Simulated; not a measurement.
# O15Re4Bi4, a composed functional: a self-consistent calculation at fixed positions

Program: an electronic-structure code (development build), plane waves with its own PAW datasets. The cell is a crystal's, with a point defect. It was generated, and needn't be a real material.

## Input

Lengths are in Å, energies in eV and positions fractional. Keys for the starting density, mixing and convergence are left out.

```yaml
crystal:
  lattice:
    - [4.021311, 0.053569, 5.539103]
    - [1.911656, -7.323218, -0.003506]
    - [3.83967, 0.001609, -5.413096]
  atoms:
    - { symbol: O, position: [0.333382, 0.619657, 0.854388] }
    - { symbol: O, position: [0.836813, 0.620915, 0.335269] }
    - { symbol: O, position: [0.38091, 0.380039, 0.422255] }
    - { symbol: O, position: [0.910522, 0.382849, 0.936441] }
    - { symbol: O, position: [0.171061, 0.371348, 0.644483] }
    - { symbol: O, position: [0.657535, 0.372071, 0.157279] }
    - { symbol: O, position: [0.10701, 0.62428, 0.102641] }
    - { symbol: O, position: [0.616606, 0.609331, 0.593904] }
    - { symbol: Re, position: [0.152317, 0.842081, 0.915341] }
    - { symbol: Re, position: [0.641776, 0.830247, 0.416998] }
    - { symbol: Re, position: [0.350882, 0.151562, 0.594351] }
    - { symbol: Re, position: [0.82467, 0.162946, 0.076398] }
    - { symbol: Bi, position: [0.296557, 0.382914, 0.039098] }
    - { symbol: Bi, position: [0.737976, 0.383613, 0.523761] }
    - { symbol: Bi, position: [0.217499, 0.623271, 0.467428] }
    - { symbol: Bi, position: [0.713838, 0.630124, 0.976462] }
    - { symbol: O, position: [0.92302, 0.798742, 0.682992] }
    - { symbol: O, position: [0.088314, 0.173839, 0.328311] }
    - { symbol: O, position: [0.578826, 0.18836, 0.842097] }
    - { symbol: O, position: [0.995794, 0.991865, 0.989948] }
    - { symbol: O, position: [0.514383, 0.997012, 0.521555] }
    - { symbol: O, position: [0.247681, 0.998382, 0.762346] }
    - { symbol: O, position: [0.754171, 0.005824, 0.258096] }
kpoints:
  mp_grid: { grid: [3, 3, 3], shift: [0.5, 0.5, 0.0] }
magnetization:
  spin_polarized: false
scf:
  occupations: { method: fermi_dirac }
  lower_state_search: "off"
hamiltonian:
  pseudopotentials: { kind: paw }
  xc: { exchange: r2scan, correlation: pbesol }
basis:
  ecutwfc: 500
```

## Result

- Free energy: -101817.3421 eV per cell, -4426.8410 eV per atom (its zero depends on the PAW datasets)
- Energy extrapolated to zero smearing: -101817.1938 eV per cell
- Valence electrons: 210
- k-points at the start of the run: 14
- Spin: not polarised

Electrons near each atom are the smooth valence density's integral over a sphere (radii in Å: O 0.95, Re 1.40, Bi 1.40). The spheres may overlap, only waves up to 11 Å⁻¹ are summed, and the values aren't ionic charges.

| Atom | Electrons |
|---|---|
| O 1 | 5.79 |
| O 2 | 5.73 |
| O 3 | 5.85 |
| O 4 | 5.74 |
| O 5 | 5.74 |
| O 6 | 5.79 |
| O 7 | 5.78 |
| O 8 | 5.89 |
| Re 9 | 14.90 |
| Re 10 | 14.16 |
| Re 11 | 14.75 |
| Re 12 | 14.59 |
| Bi 13 | 12.67 |
| Bi 14 | 12.79 |
| Bi 15 | 12.69 |
| Bi 16 | 12.61 |
| O 17 | 5.72 |
| O 18 | 5.69 |
| O 19 | 5.85 |
| O 20 | 6.01 |
| O 21 | 6.03 |
| O 22 | 5.93 |
| O 23 | 5.84 |

Long-wave Fourier components of the smooth valence density, as its integral over the cell times exp(-iG·r), in electrons:

| h k l | d, Å | Re | Im |
|---|---|---|---|
| 0 1 0 | 7.336 | -13.4 | -3.43 |
| 1 0 0 | 6.354 | -1.49 | 3.06 |
| 0 0 1 | 6.155 | -0.98 | 4.00 |
| 1 0 -1 | 5.474 | 4.32 | 6.92 |
| 1 1 0 | 5.362 | 2.01 | 8.94 |
| 0 1 1 | 5.274 | -4.11 | 2.86 |
| 1 -1 -1 | 4.407 | -24.9 | 1.19 |
| 1 -1 0 | 4.389 | 5.37 | -7.20 |
| 1 1 -1 | 4.368 | 25.5 | 4.15 |
| 0 1 -1 | 4.303 | 4.35 | -7.39 |
| 1 0 1 | 3.808 | 44.6 | -2.48 |
| 1 1 1 | 3.782 | 39.2 | 3.00 |
| 0 2 0 | 3.668 | -4.11 | -4.73 |
| 1 2 0 | 3.493 | -2.02 | -3.04 |

This state isn't known to be the ground state.
